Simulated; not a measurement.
# As2Lu2Be2, PBE: a self-consistent calculation at fixed positions

Program: an electronic-structure code (development build), plane waves with its own PAW datasets. The cell is a known structure type with other elements put in, at an estimated volume. It was generated, and needn't be a real material.

## Input

Lengths are in Å, energies in eV and positions fractional. Keys for the starting density, mixing and convergence are left out.

```yaml
crystal:
  lattice:
    - [4.06696, 0.0, 0.0]
    - [0.0, 4.06696, 0.0]
    - [0.0, 0.0, 6.746445]
  atoms:
    - { symbol: As, position: [0.0, 0.5, 0.7783] }
    - { symbol: As, position: [0.5, 0.0, 0.2217] }
    - { symbol: Lu, position: [0.0, 0.5, 0.353] }
    - { symbol: Lu, position: [0.5, 0.0, 0.647] }
    - { symbol: Be, position: [0.0, 0.0, 0.0] }
    - { symbol: Be, position: [0.5, 0.5, 0.0] }
kpoints:
  mp_grid: { grid: [5, 5, 3], shift: [0.5, 0.5, 0.5] }
magnetization:
  spin_polarized: false
scf:
  occupations: { method: fermi_dirac }
  lower_state_search: "off"
hamiltonian:
  pseudopotentials: { kind: paw }
  xc: pbe
basis:
  ecutwfc: 420
```

## Result

- Free energy: -39364.8045 eV per cell, -6560.8008 eV per atom (its zero depends on the PAW datasets)
- Energy extrapolated to zero smearing: -39364.7644 eV per cell
- Valence electrons: 84
- k-points at the start of the run: 12
- Spin: not polarised

Electrons near each atom are the smooth valence density's integral over a sphere (radii in Å: As 1.40, Lu 1.40, Be 1.31). The spheres may overlap, only waves up to 11 Å⁻¹ are summed, and the values aren't ionic charges.

| Atom | Electrons |
|---|---|
| As 1 | 14.16 |
| As 2 | 14.16 |
| Lu 3 | 22.88 |
| Lu 4 | 22.88 |
| Be 5 | 1.66 |
| Be 6 | 1.66 |

Long-wave Fourier components of the smooth valence density, as its integral over the cell times exp(-iG·r), in electrons:

| h k l | d, Å | Re | Im |
|---|---|---|---|
| 0 0 1 | 6.746 | -19.6 | 0.00 |
| 0 1 1 | 3.483 | 0.00 | 7.99 |
| 0 1 -1 | 3.483 | 0.00 | -7.99 |
| 1 0 1 | 3.483 | 0.00 | -7.99 |
| 1 0 -1 | 3.483 | 0.00 | 7.99 |
| 0 0 2 | 3.373 | -28.7 | 0.00 |
| 1 1 0 | 2.876 | -52.0 | 0.00 |
| 1 -1 0 | 2.876 | -52.0 | 0.00 |
| 1 1 1 | 2.646 | 16.4 | 0.00 |
| 1 1 -1 | 2.646 | 16.4 | 0.00 |
| 1 -1 1 | 2.646 | 16.4 | 0.00 |
| 1 -1 -1 | 2.646 | 16.4 | 0.00 |
| 0 1 2 | 2.596 | 0.00 | -36.4 |
| 0 1 -2 | 2.596 | 0.00 | 36.4 |

This state isn't known to be the ground state.
